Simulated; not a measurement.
# Ge2LaGa, PBE: a self-consistent calculation at fixed positions

Program: an electronic-structure code (development build), plane waves with its own PAW datasets. The cell is a known structure type with other elements put in, then strained and with its atoms displaced. It was generated, and needn't be a real material.

## Input

Lengths are in Å, energies in eV and positions fractional. Keys for the starting density, mixing and convergence are left out.

```yaml
crystal:
  lattice:
    - [0.004219, 3.464927, 3.439549]
    - [3.462951, 0.000907, 3.442861]
    - [3.465388, 3.470676, -0.00153]
  atoms:
    - { symbol: Ge, position: [0.211471, 0.292686, 0.199642] }
    - { symbol: Ge, position: [0.683937, 0.774287, 0.76667] }
    - { symbol: La, position: [0.498741, 0.49679, 0.524781] }
    - { symbol: Ga, position: [0.004342, 0.930569, 0.033421] }
kpoints:
  mp_grid: { grid: [5, 5, 5], shift: [0.5, 0.5, 0.5] }
magnetization:
  spin_polarized: false
scf:
  occupations: { method: fermi_dirac, width: 0.0102 }
  lower_state_search: "off"
hamiltonian:
  pseudopotentials: { kind: paw }
  xc: pbe
basis:
  ecutwfc: 420
```

## Result

- Free energy: -18623.2156 eV per cell, -4655.8039 eV per atom (its zero depends on the PAW datasets)
- Energy extrapolated to zero smearing: -18623.2150 eV per cell
- Valence electrons: 52
- k-points at the start of the run: 63
- Spin: not polarised

Electrons near each atom are the smooth valence density's integral over a sphere (radii in Å: Ge 1.40, La 1.40, Ga 1.40). The spheres may overlap, only waves up to 11 Å⁻¹ are summed, and the values aren't ionic charges.

| Atom | Electrons |
|---|---|
| Ge 1 | 13.02 |
| Ge 2 | 12.93 |
| La 3 | 8.45 |
| Ga 4 | 11.94 |

Long-wave Fourier components of the smooth valence density, as its integral over the cell times exp(-iG·r), in electrons:

| h k l | d, Å | Re | Im |
|---|---|---|---|
| 0 0 1 | 3.996 | 8.86 | -0.70 |
| 1 1 1 | 3.993 | 2.79 | 2.55 |
| 0 1 0 | 3.992 | 2.14 | 4.47 |
| 1 0 0 | 3.987 | 2.56 | -0.91 |
| 1 0 1 | 3.467 | -4.36 | -11.8 |
| 0 1 1 | 3.462 | -6.08 | 3.65 |
| 1 1 0 | 3.442 | -6.59 | 1.57 |
| 1 1 2 | 2.452 | 25.9 | 4.47 |
| 1 -1 0 | 2.448 | 24.3 | 5.08 |
| 0 1 -1 | 2.445 | 24.4 | 0.19 |
| 1 2 1 | 2.442 | 25.9 | 4.70 |
| 2 1 1 | 2.441 | 24.9 | 9.95 |
| 1 0 -1 | 2.440 | 26.1 | 5.45 |
| 1 0 2 | 2.091 | 0.62 | -5.20 |

This state isn't known to be the ground state.
